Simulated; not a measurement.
# Hf2Cl4O8, a composed functional: a self-consistent calculation at fixed positions

Program: an electronic-structure code (development build), plane waves with its own PAW datasets. The cell is a known structure type with other elements put in, at an estimated volume. It was generated, and needn't be a real material.

## Input

Lengths are in Å, energies in eV and positions fractional. Keys for the starting density, mixing and convergence are left out.

```yaml
crystal:
  lattice:
    - [6.418893, 0.0, 0.0]
    - [-2.175939, 5.801285, 0.0]
    - [-0.511496, -1.394807, 8.19749]
  atoms:
    - { symbol: Hf, position: [0.1188, 0.986, 0.2615] }
    - { symbol: Hf, position: [0.8812, 0.014, 0.7385] }
    - { symbol: Cl, position: [0.291, 0.7223, 0.0504] }
    - { symbol: Cl, position: [0.709, 0.2777, 0.9496] }
    - { symbol: Cl, position: [0.7505, 0.7607, 0.413] }
    - { symbol: Cl, position: [0.2495, 0.2393, 0.587] }
    - { symbol: O, position: [0.8177, 0.8129, 0.0434] }
    - { symbol: O, position: [0.1823, 0.1871, 0.9566] }
    - { symbol: O, position: [0.9848, 0.2895, 0.2715] }
    - { symbol: O, position: [0.0152, 0.7105, 0.7285] }
    - { symbol: O, position: [0.4788, 0.2409, 0.2663] }
    - { symbol: O, position: [0.5212, 0.7591, 0.7337] }
    - { symbol: O, position: [0.2493, 0.7491, 0.4154] }
    - { symbol: O, position: [0.7507, 0.2509, 0.5846] }
kpoints:
  mp_grid: { grid: [3, 3, 3], shift: [0.5, 0.5, 0.5] }
magnetization:
  spin_polarized: false
scf:
  occupations: { method: fermi_dirac, width: 0.0573 }
  lower_state_search: "off"
hamiltonian:
  pseudopotentials: { kind: paw }
  xc: { exchange: rpbe, correlation: pbe }
basis:
  ecutwfc: 420
```

## Result

- Free energy: -40331.1950 eV per cell, -2880.7996 eV per atom (its zero depends on the PAW datasets)
- Energy extrapolated to zero smearing: -40330.9824 eV per cell
- Valence electrons: 128
- k-points at the start of the run: 14
- Spin: not polarised

Electrons near each atom are the smooth valence density's integral over a sphere (radii in Å: Hf 1.40, Cl 1.28, O 0.95). The spheres may overlap, only waves up to 11 Å⁻¹ are summed, and the values aren't ionic charges.

| Atom | Electrons |
|---|---|
| Hf 1 | 23.47 |
| Hf 2 | 23.47 |
| Cl 3 | 5.92 |
| Cl 4 | 5.92 |
| Cl 5 | 6.05 |
| Cl 6 | 6.05 |
| O 7 | 5.24 |
| O 8 | 5.24 |
| O 9 | 5.21 |
| O 10 | 5.21 |
| O 11 | 5.23 |
| O 12 | 5.23 |
| O 13 | 5.19 |
| O 14 | 5.19 |

Long-wave Fourier components of the smooth valence density, as its integral over the cell times exp(-iG·r), in electrons:

| h k l | d, Å | Re | Im |
|---|---|---|---|
| 0 0 1 | 8.197 | -3.85 | 0.00 |
| 1 0 0 | 5.968 | 35.0 | 0.00 |
| 0 1 0 | 5.719 | 45.6 | 0.00 |
| 1 -1 0 | 5.175 | 27.5 | 0.00 |
| 1 0 -1 | 5.119 | 29.2 | 0.00 |
| 0 1 -1 | 5.110 | -0.99 | 0.00 |
| 1 0 1 | 4.576 | -30.3 | 0.00 |
| 1 -1 1 | 4.478 | -29.8 | 0.00 |
| 0 1 1 | 4.360 | -1.64 | 0.00 |
| 1 -1 -1 | 4.280 | 29.7 | 0.00 |
| 0 0 2 | 4.099 | -33.9 | 0.00 |
| 0 1 -2 | 3.632 | -31.3 | 0.00 |
| 1 0 -2 | 3.580 | -29.8 | 0.00 |
| 1 1 0 | 3.537 | 29.6 | 0.00 |

This state isn't known to be the ground state.
